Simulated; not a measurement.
# Cr2F6TiSe2, PBE +U: a self-consistent calculation at fixed positions

Program: an electronic-structure code (development build), plane waves with its own PAW datasets. The cell is a stack of two films. It was generated, and needn't be a real material.

## Input

Lengths are in Å, energies in eV and positions fractional. Keys for the starting density, mixing and convergence are left out.

```yaml
crystal:
  lattice:
    - [4.159406, 0.044546, -0.188581]
    - [-2.121319, -3.853855, 0.042811]
    - [-0.479981, 0.140243, 10.881741]
  atoms:
    - { symbol: Cr, position: [0.88193, 0.21267, 0.166898] }
    - { symbol: Cr, position: [0.578972, 0.633539, 0.402081] }
    - { symbol: F, position: [0.038991, 0.837182, 0.467434] }
    - { symbol: F, position: [0.130415, 0.006832, 0.127542] }
    - { symbol: F, position: [0.541255, 0.907551, 0.278348] }
    - { symbol: F, position: [0.126653, 0.404797, 0.391554] }
    - { symbol: F, position: [0.7047, 0.488402, 0.216035] }
    - { symbol: F, position: [0.208669, 0.544113, 0.041442] }
    - { symbol: Ti, position: [0.866694, 0.159012, 0.757146] }
    - { symbol: Se, position: [0.514719, 0.470527, 0.860413] }
    - { symbol: Se, position: [0.177267, 0.837878, 0.665275] }
kpoints:
  mp_grid: { grid: [5, 5, 2], shift: [0.5, 0.5, 0.5] }
magnetization:
  spin_polarized: true
scf:
  occupations: { method: gaussian, width: 0.0111 }
hamiltonian:
  pseudopotentials: { kind: paw }
  xc: pbe
  hubbard:
    projectors: all-electron-ortho-atomic
    sites:
      - { species: Cr, l: d, u_eff: 4.06 }
      - { species: Ti, l: d, u_eff: 3.3 }
basis:
  ecutwfc: 420
```

## Result

- Free energy: -25035.5052 eV per cell, -2275.9550 eV per atom (its zero depends on the PAW datasets)
- Energy extrapolated to zero smearing: -25035.5050 eV per cell
- Valence electrons: 114
- k-points at the start of the run: 25
- Spin: collinear
- Total spin moment of the cell: about 5.8 μB

Electrons near each atom are the smooth valence density's integral over a sphere (radii in Å: Cr 1.40, F 0.96, Ti 1.40, Se 1.40). The spheres may overlap, only waves up to 11 Å⁻¹ are summed, and the values aren't ionic charges. The spin moments are the program's own, from other spheres that don't overlap.

| Atom | Electrons | Spin moment, μB |
|---|---|---|
| Cr 1 | 13.99 | 2.30 |
| Cr 2 | 14.85 | 2.36 |
| F 3 | 6.79 | -0.01 |
| F 4 | 6.73 | -0.05 |
| F 5 | 6.80 | 0.00 |
| F 6 | 6.86 | 0.01 |
| F 7 | 6.75 | -0.03 |
| F 8 | 6.65 | -0.01 |
| Ti 9 | 10.66 | -0.84 |
| Se 10 | 14.92 | 0.12 |
| Se 11 | 15.02 | 0.08 |

Long-wave Fourier components of the smooth valence density, as its integral over the cell times exp(-iG·r), in electrons:

| h k l | d, Å | Re | Im |
|---|---|---|---|
| 0 0 1 | 10.846 | -2.01 | -8.80 |
| 0 0 2 | 5.423 | -20.5 | 2.15 |
| 0 1 0 | 3.830 | -8.38 | 4.93 |
| 1 -1 0 | 3.682 | 7.07 | 6.49 |
| 0 1 -1 | 3.643 | -4.22 | -23.0 |
| 0 0 3 | 3.615 | -9.63 | -19.0 |
| 1 0 0 | 3.611 | 5.42 | -0.62 |
| 0 1 1 | 3.580 | -9.05 | -16.4 |
| 1 -1 -1 | 3.559 | -12.3 | 5.21 |
| 1 0 -1 | 3.524 | -13.5 | 3.23 |
| 1 -1 1 | 3.419 | 12.6 | 6.42 |
| 1 0 1 | 3.336 | 7.48 | 2.40 |
| 0 1 -2 | 3.170 | -7.29 | 37.6 |
| 1 -1 -2 | 3.145 | 19.6 | -26.6 |

This state isn't known to be the ground state.
